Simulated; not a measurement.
# Hg2Ce2Cs2Se6, PBE: a self-consistent calculation at fixed positions

Program: an electronic-structure code (development build), plane waves with its own PAW datasets. The cell is strained, with displaced atoms. It was generated, and needn't be a real material.

## Input

Lengths are in Å, energies in eV and positions fractional. Keys for the starting density, mixing and convergence are left out.

```yaml
crystal:
  lattice:
    - [4.445018, 0.00083, 0.00373]
    - [2.221014, -8.030894, -0.033131]
    - [-0.009654, -0.05024, -11.45557]
  atoms:
    - { symbol: Hg, position: [0.428139, 0.099451, 0.747627] }
    - { symbol: Hg, position: [0.556602, 0.911905, 0.249068] }
    - { symbol: Ce, position: [0.011435, 0.997366, 4.6e-05] }
    - { symbol: Ce, position: [0.006767, 0.998035, 0.50503] }
    - { symbol: Cs, position: [0.7342, 0.506343, 0.753909] }
    - { symbol: Cs, position: [0.256728, 0.476821, 0.256949] }
    - { symbol: Se, position: [0.393917, 0.249259, 0.955637] }
    - { symbol: Se, position: [0.649304, 0.738364, 0.446252] }
    - { symbol: Se, position: [0.632907, 0.756854, 0.048447] }
    - { symbol: Se, position: [0.364819, 0.261748, 0.546738] }
    - { symbol: Se, position: [0.060212, 0.874068, 0.751912] }
    - { symbol: Se, position: [0.953299, 0.132272, 0.246652] }
kpoints:
  mp_grid: { grid: [4, 3, 2], shift: [0.0, 0.0, 0.5] }
magnetization:
  spin_polarized: false
scf:
  occupations: { method: fermi_dirac }
  lower_state_search: "off"
hamiltonian:
  pseudopotentials: { kind: paw }
  xc: pbe
basis:
  ecutwfc: 420
```

## Result

- Free energy: -84948.5593 eV per cell, -7079.0466 eV per atom (its zero depends on the PAW datasets)
- Energy extrapolated to zero smearing: -84948.2256 eV per cell
- Valence electrons: 178
- k-points at the start of the run: 12
- Spin: not polarised

Electrons near each atom are the smooth valence density's integral over a sphere (radii in Å: Hg 1.40, Ce 1.40, Cs 1.40, Se 1.40). The spheres may overlap, only waves up to 11 Å⁻¹ are summed, and the values aren't ionic charges.

| Atom | Electrons |
|---|---|
| Hg 1 | 18.57 |
| Hg 2 | 18.58 |
| Ce 3 | 9.25 |
| Ce 4 | 9.24 |
| Cs 5 | 6.69 |
| Cs 6 | 6.69 |
| Se 7 | 14.99 |
| Se 8 | 14.98 |
| Se 9 | 15.03 |
| Se 10 | 14.99 |
| Se 11 | 15.01 |
| Se 12 | 14.99 |

Long-wave Fourier components of the smooth valence density, as its integral over the cell times exp(-iG·r), in electrons:

| h k l | d, Å | Re | Im |
|---|---|---|---|
| 0 0 1 | 11.455 | 0.42 | -0.69 |
| 0 1 0 | 8.031 | 55.6 | -2.02 |
| 0 1 1 | 6.603 | 18.0 | 0.08 |
| 0 1 -1 | 6.549 | -11.8 | 0.44 |
| 0 0 2 | 5.728 | -11.2 | -0.26 |
| 0 1 2 | 4.683 | -22.2 | -1.28 |
| 0 1 -2 | 4.644 | -18.6 | 3.32 |
| 1 0 0 | 4.284 | -26.0 | -0.91 |
| 1 1 0 | 4.284 | -30.8 | 0.29 |
| 1 0 -1 | 4.018 | -24.3 | 1.18 |
| 0 2 0 | 4.016 | -18.1 | 1.59 |
| 1 1 1 | 4.013 | -17.3 | 3.34 |
| 1 1 -1 | 4.011 | 19.7 | -2.72 |
| 1 0 1 | 4.008 | 20.0 | 1.18 |

This state isn't known to be the ground state.
